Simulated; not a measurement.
# CrO3Bi, r2SCAN +U: a self-consistent calculation at fixed positions

Program: an electronic-structure code (development build), plane waves with its own PAW datasets. The cell is a known structure type with other elements put in, at an estimated volume. It was generated, and needn't be a real material.

## Input

Lengths are in Å, energies in eV and positions fractional. Keys for the starting density, mixing and convergence are left out.

```yaml
crystal:
  lattice:
    - [3.90880153, 0.0, 0.0]
    - [0.0, 3.90880153, 0.0]
    - [0.0, 0.0, 3.90880153]
  atoms:
    - { symbol: Cr, position: [0.0, 0.0, 0.0], spin: 3.0 }
    - { symbol: O, position: [0.5, 0.0, 0.0] }
    - { symbol: O, position: [0.0, 0.5, 0.0] }
    - { symbol: O, position: [0.0, 0.0, 0.5] }
    - { symbol: Bi, position: [0.5, 0.5, 0.5] }
kpoints:
  mp_grid: { grid: [5, 5, 5], shift: [0.0, 0.0, 0.0] }
magnetization:
  spin_polarized: true
scf:
  occupations: { method: fermi_dirac }
hamiltonian:
  pseudopotentials: { kind: paw }
  xc: r2scan
  hubbard:
    projectors: all-electron-ortho-atomic
    sites: [{ species: Cr, l: d, u_eff: 2.62 }]
basis:
  ecutwfc: 500
```

## Result

- Free energy: -17498.5888 eV per cell, -3499.7178 eV per atom (its zero depends on the PAW datasets)
- Energy extrapolated to zero smearing: -17498.5887 eV per cell
- Valence electrons: 47
- k-points at the start of the run: 10
- Spin: collinear
- Total spin moment of the cell: about 3.0 μB

Electrons near each atom are the smooth valence density's integral over a sphere (radii in Å: Cr 1.40, O 0.95, Bi 1.40). The spheres may overlap, only waves up to 11 Å⁻¹ are summed, and the values aren't ionic charges. The spin moments are the program's own, from other spheres that don't overlap.

| Atom | Electrons | Spin moment, μB |
|---|---|---|
| Cr 1 | 14.29 | 2.40 |
| O 2 | 5.73 | 0.01 |
| O 3 | 5.73 | 0.01 |
| O 4 | 5.73 | 0.01 |
| Bi 5 | 12.33 | 0.03 |

Eigenvalues of the Hubbard occupation matrices (spin up; spin down):

- Cr 1 3d: 0.29 0.29 0.98 0.98 0.98; 0.09 0.09 0.09 0.24 0.24

Long-wave Fourier components of the smooth valence density, as the integral over the cell of the density times exp(-iG·r), in electrons:

| h k l | d, Å | Re | Im |
|---|---|---|---|
| 0 0 1 | 3.909 | 6.07 | 0.00 |
| 0 1 0 | 3.909 | 6.07 | 0.00 |
| 1 0 0 | 3.909 | 6.07 | 0.00 |
| 0 1 1 | 2.764 | 11.6 | 0.00 |
| 0 1 -1 | 2.764 | 11.6 | 0.00 |
| 1 0 1 | 2.764 | 11.6 | 0.00 |
| 1 0 -1 | 2.764 | 11.6 | 0.00 |
| 1 1 0 | 2.764 | 11.6 | 0.00 |
| 1 -1 0 | 2.764 | 11.6 | 0.00 |
| 1 1 1 | 2.257 | -8.63 | 0.00 |
| 1 1 -1 | 2.257 | -8.63 | 0.00 |
| 1 -1 1 | 2.257 | -8.63 | 0.00 |
| 1 -1 -1 | 2.257 | -8.63 | 0.00 |
| 0 0 2 | 1.954 | 19.5 | 0.00 |

This state isn't known to be the ground state.
